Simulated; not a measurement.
# Mn2O4H2, r2SCAN +U: a self-consistent calculation at fixed positions

Program: an electronic-structure code (development build), plane waves with its own PAW datasets. The cell is a known structure type with other elements put in, at an estimated volume. It was generated, and needn't be a real material.

## Input

Lengths are in Å, energies in eV and positions fractional. Keys for the starting density, mixing and convergence are left out.

```yaml
crystal:
  lattice:
    - [4.87321, 0.0, 0.0]
    - [0.0, 4.30791, 0.0]
    - [0.0, 0.0, 3.001905]
  atoms:
    - { symbol: Mn, position: [0.0, 0.2617, 0.0] }
    - { symbol: Mn, position: [0.5, 0.7383, 0.5] }
    - { symbol: O, position: [0.3788, 0.4814, 0.0] }
    - { symbol: O, position: [0.8788, 0.5186, 0.5] }
    - { symbol: O, position: [0.6708, 0.0142, 0.0] }
    - { symbol: O, position: [0.1708, 0.9858, 0.5] }
    - { symbol: H, position: [0.5275, 0.211, 0.0] }
    - { symbol: H, position: [0.0275, 0.789, 0.5] }
kpoints:
  mp_grid: { grid: [4, 4, 6], shift: [0.0, 0.0, 0.0] }
magnetization:
  spin_polarized: true
scf:
  occupations: { method: methfessel_paxton, width: 0.0263 }
hamiltonian:
  pseudopotentials: { kind: paw }
  xc: r2scan
  hubbard:
    projectors: atomic
    sites: [{ species: Mn, l: d, u_eff: 4.35 }]
    double_counting: amf
basis:
  ecutwfc: 500
```

## Result

- Free energy: -10120.1068 eV per cell, -1265.0133 eV per atom (its zero depends on the PAW datasets)
- Energy extrapolated to zero smearing: -10120.1068 eV per cell
- Valence electrons: 56
- k-points at the start of the run: 52 (the crystal's symmetry wasn't imposed)
- Spin: collinear
- Total spin moment of the cell: about 0.0 μB

Electrons near each atom are the smooth valence density's integral over a sphere (radii in Å: Mn 1.40, O 0.95, H 0.66). The spheres may overlap, only waves up to 11 Å⁻¹ are summed, and the values aren't ionic charges. The spin moments are the program's own, from other spheres that don't overlap.

| Atom | Electrons | Spin moment, μB |
|---|---|---|
| Mn 1 | 14.92 | 0.01 |
| Mn 2 | 14.92 | 0.01 |
| O 3 | 5.80 | -0.01 |
| O 4 | 5.80 | -0.01 |
| O 5 | 5.88 | 0.00 |
| O 6 | 5.88 | 0.00 |
| H 7 | 0.87 | 0.00 |
| H 8 | 0.87 | 0.00 |

Long-wave Fourier components of the smooth valence density, as the integral over the cell of the density times exp(-iG·r), in electrons:

| h k l | d, Å | Re | Im |
|---|---|---|---|
| 0 1 0 | 4.308 | -1.46 | 0.00 |
| 1 1 0 | 3.228 | 0.19 | -18.9 |
| 1 -1 0 | 3.228 | -0.19 | 18.9 |
| 1 0 1 | 2.556 | 7.90 | 1.65 |
| 1 0 -1 | 2.556 | 7.90 | 1.65 |
| 0 1 1 | 2.463 | 0.00 | -20.2 |
| 0 1 -1 | 2.463 | 0.00 | -20.3 |
| 2 0 0 | 2.437 | 14.7 | 0.92 |
| 1 1 1 | 2.198 | 0.31 | 10.7 |
| 1 1 -1 | 2.198 | 0.30 | 10.8 |
| 1 -1 1 | 2.198 | 0.30 | 10.8 |
| 1 -1 -1 | 2.198 | 0.31 | 10.7 |
| 0 2 0 | 2.154 | -3.38 | 0.00 |
| 2 1 0 | 2.121 | -4.92 | -12.1 |

This state isn't known to be the ground state.
